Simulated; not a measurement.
# Nb2O6Li2, r2SCAN: a self-consistent calculation at fixed positions

Program: an electronic-structure code (development build), plane waves with its own PAW datasets. The cell matches entry 2300666 of the Crystallography Open Database, at 1.012 times its volume per atom.

## Input

Lengths are in Å, energies in eV and positions fractional. Keys for the starting density, mixing and convergence are left out.

```yaml
crystal:
  lattice:
    - [2.58569648, 1.49285033, 4.64093191]
    - [-2.58569648, 1.49285033, 4.64093191]
    - [0.0, -2.98570066, 4.64093191]
  atoms:
    - { symbol: Nb, position: [4.0e-05, 4.0e-05, 4.0e-05] }
    - { symbol: Nb, position: [0.50004, 0.50004, 0.50004] }
    - { symbol: O, position: [0.1119, 0.35882, 0.72098] }
    - { symbol: O, position: [0.72098, 0.1119, 0.35882] }
    - { symbol: O, position: [0.35882, 0.72098, 0.1119] }
    - { symbol: O, position: [0.22098, 0.85882, 0.6119] }
    - { symbol: O, position: [0.85882, 0.6119, 0.22098] }
    - { symbol: O, position: [0.6119, 0.22098, 0.85882] }
    - { symbol: Li, position: [0.2804, 0.2804, 0.2804] }
    - { symbol: Li, position: [0.7804, 0.7804, 0.7804] }
kpoints:
  mp_grid: { grid: [4, 4, 4], shift: [0.0, 0.0, 0.0] }
magnetization:
  spin_polarized: false
scf:
  occupations: { method: gaussian, width: 0.1401 }
  lower_state_search: "off"
hamiltonian:
  pseudopotentials: { kind: paw }
  xc: r2scan
basis:
  ecutwfc: 500
```

## Result

- Free energy: -12961.3808 eV per cell, -1296.1381 eV per atom (its zero depends on the PAW datasets)
- Energy extrapolated to zero smearing: -12961.3808 eV per cell
- Valence electrons: 68
- k-points at the start of the run: 13
- Spin: not polarised

Electrons near each atom are the smooth valence density's integral over a sphere (radii in Å: Nb 1.40, O 0.95, Li 1.40). The spheres may overlap, only waves up to 11 Å⁻¹ are summed, and the values aren't ionic charges.

| Atom | Electrons |
|---|---|
| Nb 1 | 12.03 |
| Nb 2 | 12.03 |
| O 3 | 5.80 |
| O 4 | 5.80 |
| O 5 | 5.80 |
| O 6 | 5.80 |
| O 7 | 5.80 |
| O 8 | 5.80 |
| Li 9 | 3.17 |
| Li 10 | 3.17 |

Long-wave Fourier components of the smooth valence density, as its integral over the cell times exp(-iG·r), in electrons:

| h k l | d, Å | Re | Im |
|---|---|---|---|
| 0 1 1 | 3.766 | 16.2 | 3.56 |
| 1 0 1 | 3.766 | 16.2 | 3.56 |
| 1 1 0 | 3.766 | 16.2 | 3.56 |
| 1 1 2 | 2.748 | 10.8 | -3.52 |
| 1 2 1 | 2.748 | 10.8 | -3.52 |
| 2 1 1 | 2.748 | 10.8 | -3.52 |
| 1 -1 0 | 2.586 | 3.09 | 0.00 |
| 0 1 -1 | 2.586 | 3.09 | 0.00 |
| 1 0 -1 | 2.586 | 3.09 | 0.00 |
| 2 2 2 | 2.321 | -8.05 | -11.8 |
| 0 1 2 | 2.259 | 15.9 | 6.15 |
| 0 2 1 | 2.259 | -15.9 | -6.15 |
| 1 0 2 | 2.259 | -15.9 | -6.15 |
| 2 0 1 | 2.259 | 15.9 | 6.15 |

This state isn't known to be the ground state.
